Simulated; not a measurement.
# Br4Be2, a composed functional: a self-consistent calculation at fixed positions

Program: an electronic-structure code (development build), plane waves with its own PAW datasets. The cell is strained, with displaced atoms. It was generated, and needn't be a real material.

## Input

Lengths are in Å, energies in eV and positions fractional. Keys for the starting density, mixing and convergence are left out.

```yaml
crystal:
  lattice:
    - [-0.086248, -0.019389, 5.530084]
    - [5.546673, 0.025915, -0.086653]
    - [2.84067, 5.208898, -2.826566]
  atoms:
    - { symbol: Br, position: [0.071306, 0.110814, 0.227823] }
    - { symbol: Br, position: [0.873831, 0.960265, 0.737679] }
    - { symbol: Br, position: [0.40484, 0.30463, 0.753131] }
    - { symbol: Br, position: [0.60201, 0.672857, 0.25473] }
    - { symbol: Be, position: [0.234885, 0.008121, 0.991526] }
    - { symbol: Be, position: [0.7859, 0.007476, 0.001359] }
kpoints:
  mp_grid: { grid: [4, 4, 4], shift: [0.0, 0.5, 0.5] }
magnetization:
  spin_polarized: false
scf:
  occupations: { method: fermi_dirac }
  lower_state_search: "off"
hamiltonian:
  pseudopotentials: { kind: paw }
  xc: { exchange: r2scan, correlation: pbe }
basis:
  ecutwfc: 500
```

## Result

- Free energy: -11362.8969 eV per cell, -1893.8161 eV per atom (its zero depends on the PAW datasets)
- Energy extrapolated to zero smearing: -11362.8969 eV per cell
- Valence electrons: 32
- k-points at the start of the run: 32
- Spin: not polarised

Electrons near each atom are the smooth valence density's integral over a sphere (radii in Å: Br 1.40, Be 1.31). The spheres may overlap, only waves up to 11 Å⁻¹ are summed, and the values aren't ionic charges.

| Atom | Electrons |
|---|---|
| Br 1 | 6.29 |
| Br 2 | 6.28 |
| Br 3 | 6.25 |
| Br 4 | 6.18 |
| Be 5 | 2.12 |
| Be 6 | 2.57 |

Long-wave Fourier components of the smooth valence density, as its integral over the cell times exp(-iG·r), in electrons:

| h k l | d, Å | Re | Im |
|---|---|---|---|
| 0 0 1 | 5.186 | 2.72 | 0.10 |
| 0 1 1 | 4.908 | 7.24 | 0.83 |
| 1 0 -1 | 4.892 | 0.52 | 0.37 |
| 0 1 0 | 4.871 | 6.84 | -2.34 |
| 1 0 0 | 4.865 | 0.15 | 1.57 |
| 1 -1 -1 | 3.977 | -2.75 | 0.79 |
| 1 1 0 | 3.855 | 2.42 | -0.30 |
| 1 -1 -2 | 3.174 | -11.5 | -0.86 |
| 1 -1 0 | 3.139 | 11.2 | 1.90 |
| 1 1 1 | 3.096 | -11.0 | -0.44 |
| 1 1 -1 | 3.091 | 11.6 | -0.38 |
| 0 1 2 | 2.946 | -2.17 | 0.11 |
| 1 0 -2 | 2.940 | 0.37 | 0.34 |
| 1 0 1 | 2.922 | 0.50 | -0.90 |

This state isn't known to be the ground state.
